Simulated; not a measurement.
# Ba4Mg8, PBE with spin-orbit coupling: a self-consistent calculation at fixed positions

Program: an electronic-structure code (development build), plane waves with its own PAW datasets. The cell is strained, with displaced atoms. It was generated, and needn't be a real material.

## Input

Lengths are in Å, energies in eV and positions fractional. Keys for the starting density, mixing and convergence are left out.

```yaml
crystal:
  lattice:
    - [3.369945, 5.834937, 0.03501]
    - [-3.326485, 5.809845, -0.032663]
    - [0.107567, 0.002154, 10.615032]
  atoms:
    - { symbol: Ba, position: [0.280745, 0.38861, 0.059015] }
    - { symbol: Ba, position: [0.69047, 0.659742, 0.542481] }
    - { symbol: Ba, position: [0.301256, 0.31116, 0.444403] }
    - { symbol: Ba, position: [0.649588, 0.650596, 0.922093] }
    - { symbol: Mg, position: [0.966377, 0.04147, 0.99377] }
    - { symbol: Mg, position: [0.031636, 0.965211, 0.450863] }
    - { symbol: Mg, position: [0.873409, 0.814663, 0.272603] }
    - { symbol: Mg, position: [0.075296, 0.696033, 0.766582] }
    - { symbol: Mg, position: [0.344611, 0.818143, 0.249969] }
    - { symbol: Mg, position: [0.108359, 0.22448, 0.74848] }
    - { symbol: Mg, position: [0.803072, 0.342091, 0.273877] }
    - { symbol: Mg, position: [0.655491, 0.202568, 0.736663] }
kpoints:
  mp_grid: { grid: [3, 3, 2], shift: [0.5, 0.0, 0.5] }
magnetization:
  noncollinear: true
  spin_orbit: true
scf:
  occupations: { method: fermi_dirac }
hamiltonian:
  pseudopotentials: { kind: paw_fr }
  xc: pbe
basis:
  ecutwfc: 420
```

## Result

- Free energy: -39207.7107 eV per cell, -3267.3092 eV per atom (its zero depends on the PAW datasets)
- Energy extrapolated to zero smearing: -39207.5367 eV per cell
- Valence electrons: 120
- k-points at the start of the run: 9
- Spin: spinor wavefunctions, with every site's spin moment under 0.01 μB

Electrons near each atom are the smooth valence density's integral over a sphere (radii in Å: Ba 1.40, Mg 1.40). The spheres may overlap, only waves up to 11 Å⁻¹ are summed, and the values aren't ionic charges.

| Atom | Electrons |
|---|---|
| Ba 1 | 7.36 |
| Ba 2 | 7.38 |
| Ba 3 | 7.38 |
| Ba 4 | 7.37 |
| Mg 5 | 8.80 |
| Mg 6 | 8.93 |
| Mg 7 | 8.89 |
| Mg 8 | 8.84 |
| Mg 9 | 8.84 |
| Mg 10 | 8.84 |
| Mg 11 | 8.84 |
| Mg 12 | 8.80 |

Long-wave Fourier components of the smooth valence density, as its integral over the cell times exp(-iG·r), in electrons:

| h k l | d, Å | Re | Im |
|---|---|---|---|
| 0 0 1 | 10.613 | -3.08 | -2.18 |
| 1 0 0 | 5.823 | 21.0 | 3.87 |
| 1 1 0 | 5.822 | 11.5 | -0.36 |
| 0 1 0 | 5.786 | 4.51 | 0.19 |
| 0 0 2 | 5.307 | -15.7 | 12.9 |
| 1 0 1 | 5.144 | -0.07 | 1.12 |
| 0 1 -1 | 5.117 | -12.6 | 2.26 |
| 1 1 1 | 5.105 | -2.54 | -5.00 |
| 1 1 -1 | 5.104 | 9.42 | 6.31 |
| 1 0 -1 | 5.067 | -0.20 | -3.05 |
| 0 1 1 | 5.043 | 7.98 | -4.88 |
| 1 0 2 | 3.957 | -5.73 | 3.03 |
| 0 1 -2 | 3.945 | 6.88 | -4.59 |
| 1 1 2 | 3.923 | 0.13 | 2.80 |

This state isn't known to be the ground state.
